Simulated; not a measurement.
# CaCoO2, r2SCANh: a self-consistent calculation at fixed positions

Program: an electronic-structure code (development build), plane waves with its own PAW datasets. The cell is a known structure type with other elements put in, at an estimated volume. It was generated, and needn't be a real material.

## Input

Lengths are in Å, energies in eV and positions fractional. Keys for the starting density, mixing and convergence are left out.

```yaml
crystal:
  lattice:
    - [3.920525, 0.0, 0.0]
    - [0.0, 3.920525, 0.0]
    - [0.0, 0.0, 3.379965]
  atoms:
    - { symbol: Ca, position: [0.5, 0.5, 0.5], spin: 0.0 }
    - { symbol: Co, position: [0.0, 0.0, 0.0], spin: 3.0 }
    - { symbol: O, position: [0.5, 0.0, 0.0], spin: 0.0 }
    - { symbol: O, position: [0.0, 0.5, 0.0], spin: 0.0 }
kpoints:
  mp_grid: { grid: [5, 5, 5], shift: [0, 0, 0] }
magnetization:
  spin_polarized: true
scf:
  occupations: { method: gaussian, width: 0.0891 }
hamiltonian:
  pseudopotentials: { kind: paw }
  xc: r2scanh
basis:
  ecutwfc: 500
```

## Result

- Free energy: -8092.1773 eV per cell, -2023.0443 eV per atom (its zero depends on the PAW datasets)
- Energy extrapolated to zero smearing: -8092.1768 eV per cell
- Valence electrons: 39
- k-points at the start of the run: 18
- Spin: collinear
- Total spin moment of the cell: about 3.0 μB

Electrons near each atom are the smooth valence density's integral over a sphere (radii in Å: Ca 1.40, Co 1.39, O 0.95). The spheres may overlap, only waves up to 11 Å⁻¹ are summed, and the values aren't ionic charges. The spin moments are the program's own, from other spheres that don't overlap.

| Atom | Electrons | Spin moment, μB |
|---|---|---|
| Ca 1 | 8.40 | -0.01 |
| Co 2 | 16.82 | 2.53 |
| O 3 | 5.73 | 0.16 |
| O 4 | 5.73 | 0.16 |

Long-wave Fourier components of the smooth valence density, as the integral over the cell of the density times exp(-iG·r), in electrons:

| h k l | d, Å | Re | Im |
|---|---|---|---|
| 0 1 0 | 3.921 | 7.05 | 0.00 |
| 1 0 0 | 3.921 | 7.05 | 0.00 |
| 0 0 1 | 3.380 | 16.7 | 0.00 |
| 1 1 0 | 2.772 | 8.49 | 0.00 |
| 1 -1 0 | 2.772 | 8.59 | 0.00 |
| 0 1 1 | 2.560 | 16.2 | 0.00 |
| 0 1 -1 | 2.560 | 16.2 | 0.00 |
| 1 0 1 | 2.560 | 16.2 | 0.00 |
| 1 0 -1 | 2.560 | 16.2 | 0.00 |
| 1 1 1 | 2.143 | -0.47 | 0.00 |
| 1 1 -1 | 2.143 | -0.47 | 0.00 |
| 1 -1 1 | 2.143 | -0.48 | 0.00 |
| 1 -1 -1 | 2.143 | -0.48 | 0.00 |
| 0 2 0 | 1.960 | 18.9 | 0.00 |

This state isn't known to be the ground state. A hybrid can settle in a wrong state on a partly filled d or f shell, so these values are doubtful.
